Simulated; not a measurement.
# Ce2Sn2Au2, r2SCAN: a self-consistent calculation at fixed positions

Program: an electronic-structure code (development build), plane waves with its own PAW datasets. The cell matches entry 7209380 of the Crystallography Open Database, at 0.971 times its volume per atom.

## Input

Lengths are in Å, energies in eV and positions fractional. Keys for the starting density, mixing and convergence are left out.

```yaml
crystal:
  lattice:
    - [2.34006, 4.053101, 0.0]
    - [-2.34006, 4.053101, 0.0]
    - [0.0, 0.0, 7.639477]
  atoms:
    - { symbol: Ce, position: [0.0, 0.0, 0.02326] }
    - { symbol: Ce, position: [0.0, 0.0, 0.52326] }
    - { symbol: Sn, position: [0.6667, 0.6666, 0.8014] }
    - { symbol: Sn, position: [0.3334, 0.3333, 0.3014] }
    - { symbol: Au, position: [0.6667, 0.6666, 0.22] }
    - { symbol: Au, position: [0.3334, 0.3333, 0.72] }
kpoints:
  mp_grid: { grid: [5, 5, 3], shift: [0.0, 0.0, 0.0] }
magnetization:
  spin_polarized: false
scf:
  occupations: { method: gaussian, width: 0.1374 }
  lower_state_search: standard
hamiltonian:
  pseudopotentials: { kind: paw }
  xc: r2scan
basis:
  ecutwfc: 500
```

## Result

- Free energy: -51588.0847 eV per cell, -8598.0141 eV per atom (its zero depends on the PAW datasets)
- Energy extrapolated to zero smearing: -51588.0004 eV per cell
- Valence electrons: 90
- k-points at the start of the run: 24
- Spin: not polarised

Electrons near each atom are the smooth valence density's integral over a sphere (radii in Å: Ce 1.40, Sn 1.40, Au 1.40). The spheres may overlap, only waves up to 11 Å⁻¹ are summed, and the values aren't ionic charges.

| Atom | Electrons |
|---|---|
| Ce 1 | 9.31 |
| Ce 2 | 9.31 |
| Sn 3 | 12.44 |
| Sn 4 | 12.44 |
| Au 5 | 17.99 |
| Au 6 | 17.99 |

Long-wave Fourier components of the smooth valence density, as its integral over the cell times exp(-iG·r), in electrons:

| h k l | d, Å | Re | Im |
|---|---|---|---|
| 0 1 0 | 4.053 | -11.1 | -0.01 |
| 1 0 0 | 4.053 | -11.1 | 0.01 |
| 1 1 0 | 4.053 | -11.1 | 0.00 |
| 0 0 2 | 3.820 | -29.5 | -2.20 |
| 0 1 1 | 3.580 | 7.46 | 9.57 |
| 0 1 -1 | 3.580 | -7.46 | 9.57 |
| 1 0 1 | 3.580 | 7.46 | 9.57 |
| 1 0 -1 | 3.580 | -7.46 | 9.57 |
| 1 1 1 | 3.580 | -7.46 | -9.57 |
| 1 1 -1 | 3.580 | 7.46 | -9.57 |
| 0 1 2 | 2.780 | 23.7 | -2.87 |
| 0 1 -2 | 2.780 | 23.7 | 2.88 |
| 1 0 2 | 2.780 | 23.7 | -2.88 |
| 1 0 -2 | 2.780 | 23.7 | 2.87 |

This state isn't known to be the ground state.
